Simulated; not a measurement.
# Au2Cl8Tl2, revPBE with spin-orbit coupling: a self-consistent calculation at fixed positions

Program: an electronic-structure code (development build), plane waves with its own PAW datasets. The cell is a crystal's, with a point defect. It was generated, and needn't be a real material. It carries a charge of -1 e.

## Input

Lengths are in Å, energies in eV and positions fractional. Keys for the starting density, mixing and convergence are left out.

```yaml
crystal:
  lattice:
    - [0.052554, 5.870002, -0.016403]
    - [6.11154, -2.879524, 0.002297]
    - [2.033072, 0.04495, -9.416659]
  atoms:
    - { symbol: Au, position: [0.011559, 0.505967, 0.49866] }
    - { symbol: Au, position: [0.503505, 0.501631, 0.991649] }
    - { symbol: Cl, position: [0.239877, 0.013002, 0.748537] }
    - { symbol: Tl, position: [0.772901, 0.996565, 0.251609] }
    - { symbol: Cl, position: [0.795882, 0.128991, 0.563884] }
    - { symbol: Cl, position: [0.664148, 0.869337, 0.931903] }
    - { symbol: Cl, position: [0.210741, 0.877702, 0.431775] }
    - { symbol: Cl, position: [0.35171, 0.132392, 0.068258] }
    - { symbol: Tl, position: [0.70842, 0.536538, 0.64339] }
    - { symbol: Cl, position: [0.196317, 0.462995, 0.848168] }
    - { symbol: Cl, position: [0.273228, 0.463378, 0.349215] }
    - { symbol: Cl, position: [0.805477, 0.52374, 0.15175] }
kpoints:
  mp_grid: { grid: [4, 3, 2], shift: [0.5, 0.0, 0.5] }
magnetization:
  noncollinear: true
  spin_orbit: true
scf:
  occupations: { method: methfessel_paxton, width: 0.0387 }
hamiltonian:
  pseudopotentials: { kind: paw_fr }
  xc: revpbe
total_charge: -1
basis:
  ecutwfc: 420
```

## Result

- Free energy: -58030.7753 eV per cell, -4835.8979 eV per atom (its zero depends on the PAW datasets)
- Energy extrapolated to zero smearing: -58030.7750 eV per cell
- Valence electrons: 121
- k-points at the start of the run: 12
- Spin: spinor wavefunctions, with every site's spin moment under 0.01 μB

Electrons near each atom are the smooth valence density's integral over a sphere (radii in Å: Au 1.40, Cl 1.28, Tl 1.40). The spheres may overlap, only waves up to 11 Å⁻¹ are summed, and the values aren't ionic charges.

| Atom | Electrons |
|---|---|
| Au 1 | 18.34 |
| Au 2 | 18.18 |
| Cl 3 | 6.13 |
| Tl 4 | 11.12 |
| Cl 5 | 6.28 |
| Cl 6 | 6.31 |
| Cl 7 | 6.32 |
| Cl 8 | 6.30 |
| Tl 9 | 11.37 |
| Cl 10 | 6.28 |
| Cl 11 | 6.34 |
| Cl 12 | 6.23 |

Long-wave Fourier components of the smooth valence density, as the integral over the cell of the density times exp(-iG·r), in electrons:

| h k l | d, Å | Re | Im |
|---|---|---|---|
| 0 0 1 | 9.415 | -3.96 | -0.58 |
| 0 1 0 | 5.998 | -27.5 | 0.91 |
| 0 1 1 | 5.628 | 1.96 | -9.82 |
| 1 0 0 | 5.306 | -1.05 | 7.87 |
| 1 -1 0 | 5.238 | 4.65 | 0.83 |
| 1 0 1 | 4.831 | -30.8 | -4.22 |
| 1 -1 -1 | 4.758 | 23.7 | -1.21 |
| 0 0 2 | 4.707 | 22.0 | -2.23 |
| 0 1 -1 | 4.633 | 3.12 | 6.93 |
| 1 0 -1 | 4.439 | -37.1 | 1.95 |
| 1 -1 1 | 4.416 | 40.6 | 4.22 |
| 0 1 2 | 4.155 | -32.9 | 3.34 |
| 1 0 2 | 3.708 | 17.4 | -3.97 |
| 1 -1 -2 | 3.664 | 15.4 | -2.68 |

A later search on this cell and these settings reached a state 2.8 meV per atom lower, so the state above isn't the ground state.
